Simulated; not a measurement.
# S8PbMo6, r2SCAN: a self-consistent calculation at fixed positions

Program: an electronic-structure code (development build), plane waves with its own PAW datasets. The cell is strained, with displaced atoms. It was generated, and needn't be a real material.

## Input

Lengths are in Å, energies in eV and positions fractional. Keys for the starting density, mixing and convergence are left out.

```yaml
crystal:
  lattice:
    - [4.685056, 2.777303, 3.963549]
    - [-4.523208, 2.612089, 3.883409]
    - [-0.062156, -5.324323, 3.878172]
  atoms:
    - { symbol: S, position: [0.239582, 0.249736, 0.231046] }
    - { symbol: S, position: [0.759166, 0.754827, 0.741508] }
    - { symbol: S, position: [0.380776, 0.112684, 0.751376] }
    - { symbol: S, position: [0.732878, 0.372418, 0.117206] }
    - { symbol: S, position: [0.115947, 0.745419, 0.382332] }
    - { symbol: S, position: [0.627276, 0.867774, 0.246304] }
    - { symbol: S, position: [0.243384, 0.617353, 0.862189] }
    - { symbol: S, position: [0.88311, 0.256954, 0.606739] }
    - { symbol: Pb, position: [0.991387, 0.990357, 0.005389] }
    - { symbol: Mo, position: [0.226875, 0.412422, 0.552402] }
    - { symbol: Mo, position: [0.561529, 0.217736, 0.415865] }
    - { symbol: Mo, position: [0.393011, 0.551426, 0.233289] }
    - { symbol: Mo, position: [0.771891, 0.594663, 0.441826] }
    - { symbol: Mo, position: [0.43443, 0.772316, 0.583866] }
    - { symbol: Mo, position: [0.592259, 0.451848, 0.763779] }
kpoints:
  mp_grid: { grid: [3, 3, 3], shift: [0.0, 0.0, 0.0] }
magnetization:
  spin_polarized: false
scf:
  occupations: { method: fermi_dirac, width: 0.0546 }
  lower_state_search: "off"
hamiltonian:
  pseudopotentials: { kind: paw }
  xc: r2scan
basis:
  ecutwfc: 500
```

## Result

- Free energy: -48983.7107 eV per cell, -3265.5807 eV per atom (its zero depends on the PAW datasets)
- Energy extrapolated to zero smearing: -48983.6639 eV per cell
- Valence electrons: 146
- k-points at the start of the run: 14
- Spin: not polarised

Electrons near each atom are the smooth valence density's integral over a sphere (radii in Å: S 1.32, Pb 1.40, Mo 1.40). The spheres may overlap, only waves up to 11 Å⁻¹ are summed, and the values aren't ionic charges.

| Atom | Electrons |
|---|---|
| S 1 | 5.62 |
| S 2 | 5.70 |
| S 3 | 5.42 |
| S 4 | 5.43 |
| S 5 | 5.52 |
| S 6 | 5.49 |
| S 7 | 5.47 |
| S 8 | 5.46 |
| Pb 9 | 11.80 |
| Mo 10 | 12.90 |
| Mo 11 | 12.75 |
| Mo 12 | 12.94 |
| Mo 13 | 12.98 |
| Mo 14 | 12.90 |
| Mo 15 | 12.89 |

Long-wave Fourier components of the smooth valence density, as the integral over the cell of the density times exp(-iG·r), in electrons:

| h k l | d, Å | Re | Im |
|---|---|---|---|
| 1 0 0 | 6.732 | -26.4 | -0.37 |
| 0 0 1 | 6.583 | -29.9 | -0.58 |
| 0 1 0 | 6.502 | -27.7 | 1.71 |
| 1 1 0 | 4.756 | 16.1 | 2.79 |
| 1 0 1 | 4.720 | 16.7 | -0.54 |
| 0 1 1 | 4.705 | 16.9 | -1.14 |
| 1 0 -1 | 4.694 | 19.1 | 1.11 |
| 1 -1 0 | 4.601 | 17.0 | 0.96 |
| 0 1 -1 | 4.551 | 19.6 | -0.14 |
| 1 1 1 | 3.908 | 28.3 | 1.29 |
| 1 -1 -1 | 3.807 | 10.2 | -0.26 |
| 1 1 -1 | 3.804 | 8.28 | 0.61 |
| 1 -1 1 | 3.737 | 13.3 | -1.17 |
| 2 0 0 | 3.366 | -2.42 | 0.61 |

This state isn't known to be the ground state.
